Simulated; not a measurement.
# Mn8P8Li8, r2SCAN: a self-consistent calculation at fixed positions

Program: an electronic-structure code (development build), plane waves with its own PAW datasets. The cell is a slab in vacuum. It was generated, and needn't be a real material.

## Input

Lengths are in Å, energies in eV and positions fractional. Keys for the starting density, mixing and convergence are left out.

```yaml
crystal:
  lattice:
    - [4.016058, 0.0, 0.0]
    - [0.106113, 4.17746, 0.0]
    - [0.0, 0.0, 33.2799]
  atoms:
    - { symbol: Mn, position: [0.988058, 0.004597, 0.021673] }
    - { symbol: Mn, position: [0.013091, 0.992318, 0.199301] }
    - { symbol: Mn, position: [0.035684, 0.984338, 0.378435] }
    - { symbol: Mn, position: [0.048979, 0.977187, 0.55595] }
    - { symbol: Mn, position: [0.497262, 0.485822, 0.020576] }
    - { symbol: Mn, position: [0.543306, 0.495028, 0.199841] }
    - { symbol: Mn, position: [0.512741, 0.486843, 0.377123] }
    - { symbol: Mn, position: [0.560508, 0.499297, 0.558887] }
    - { symbol: P, position: [0.017112, 0.50571, 0.156179] }
    - { symbol: P, position: [0.041575, 0.489123, 0.337135] }
    - { symbol: P, position: [0.050913, 0.485001, 0.516617] }
    - { symbol: P, position: [0.079551, 0.493101, 0.693191] }
    - { symbol: P, position: [0.506452, 0.000597, 0.064663] }
    - { symbol: P, position: [0.515881, 0.985961, 0.245796] }
    - { symbol: P, position: [0.540978, 0.979096, 0.419714] }
    - { symbol: P, position: [0.5467, 0.964251, 0.601882] }
    - { symbol: Li, position: [0.014714, 0.005265, 0.110366] }
    - { symbol: Li, position: [0.021642, 0.971177, 0.289658] }
    - { symbol: Li, position: [0.049216, 0.003202, 0.468618] }
    - { symbol: Li, position: [0.050149, 0.976142, 0.64992] }
    - { symbol: Li, position: [0.514292, 0.489661, 0.112227] }
    - { symbol: Li, position: [0.529667, 0.48492, 0.289011] }
    - { symbol: Li, position: [0.560951, 0.497622, 0.467431] }
    - { symbol: Li, position: [0.575219, 0.475274, 0.645748] }
kpoints:
  mp_grid: { grid: [5, 4, 1], shift: [0.0, 0.5, 0.0] }
magnetization:
  spin_polarized: false
scf:
  occupations: { method: fermi_dirac, width: 0.0202 }
  lower_state_search: "off"
hamiltonian:
  pseudopotentials: { kind: paw }
  xc: r2scan
basis:
  ecutwfc: 500
```

## Result

- Free energy: -38939.1949 eV per cell, -1622.4665 eV per atom (its zero depends on the PAW datasets)
- Energy extrapolated to zero smearing: -38939.1738 eV per cell
- Valence electrons: 184
- k-points at the start of the run: 10
- Spin: not polarised

Electrons near each atom are the smooth valence density's integral over a sphere (radii in Å: Mn 1.40, P 1.39, Li 1.40). The spheres may overlap, only waves up to 11 Å⁻¹ are summed, and the values aren't ionic charges.

| Atom | Electrons |
|---|---|
| Mn 1 | 14.11 |
| Mn 2 | 14.28 |
| Mn 3 | 14.41 |
| Mn 4 | 14.35 |
| Mn 5 | 14.01 |
| Mn 6 | 14.30 |
| Mn 7 | 14.43 |
| Mn 8 | 14.37 |
| P 9 | 4.62 |
| P 10 | 4.68 |
| P 11 | 4.65 |
| P 12 | 4.01 |
| P 13 | 4.57 |
| P 14 | 4.55 |
| P 15 | 4.62 |
| P 16 | 4.54 |
| Li 17 | 2.80 |
| Li 18 | 2.81 |
| Li 19 | 2.73 |
| Li 20 | 2.80 |
| Li 21 | 2.80 |
| Li 22 | 2.80 |
| Li 23 | 2.71 |
| Li 24 | 2.82 |

Long-wave Fourier components of the smooth valence density, as its integral over the cell times exp(-iG·r), in electrons:

| h k l | d, Å | Re | Im |
|---|---|---|---|
| 0 0 1 | 33.280 | -27.0 | -58.1 |
| 0 0 2 | 16.640 | 26.9 | -30.2 |
| 0 0 3 | 11.093 | 12.8 | 5.58 |
| 0 0 4 | 8.320 | 2.87 | -13.3 |
| 0 0 5 | 6.656 | 62.2 | 17.1 |
| 0 0 6 | 5.547 | 11.1 | -80.3 |
| 0 0 7 | 4.754 | 0.12 | -0.07 |
| 0 1 0 | 4.178 | -0.27 | 1.37 |
| 0 0 8 | 4.160 | -6.83 | -18.1 |
| 0 1 1 | 4.145 | 1.55 | -5.69 |
| 0 1 -1 | 4.145 | 2.16 | -1.62 |
| 0 1 2 | 4.052 | 4.42 | -0.25 |
| 0 1 -2 | 4.052 | 2.79 | -0.81 |
| 1 0 0 | 4.015 | 0.31 | 1.25 |

This state isn't known to be the ground state.
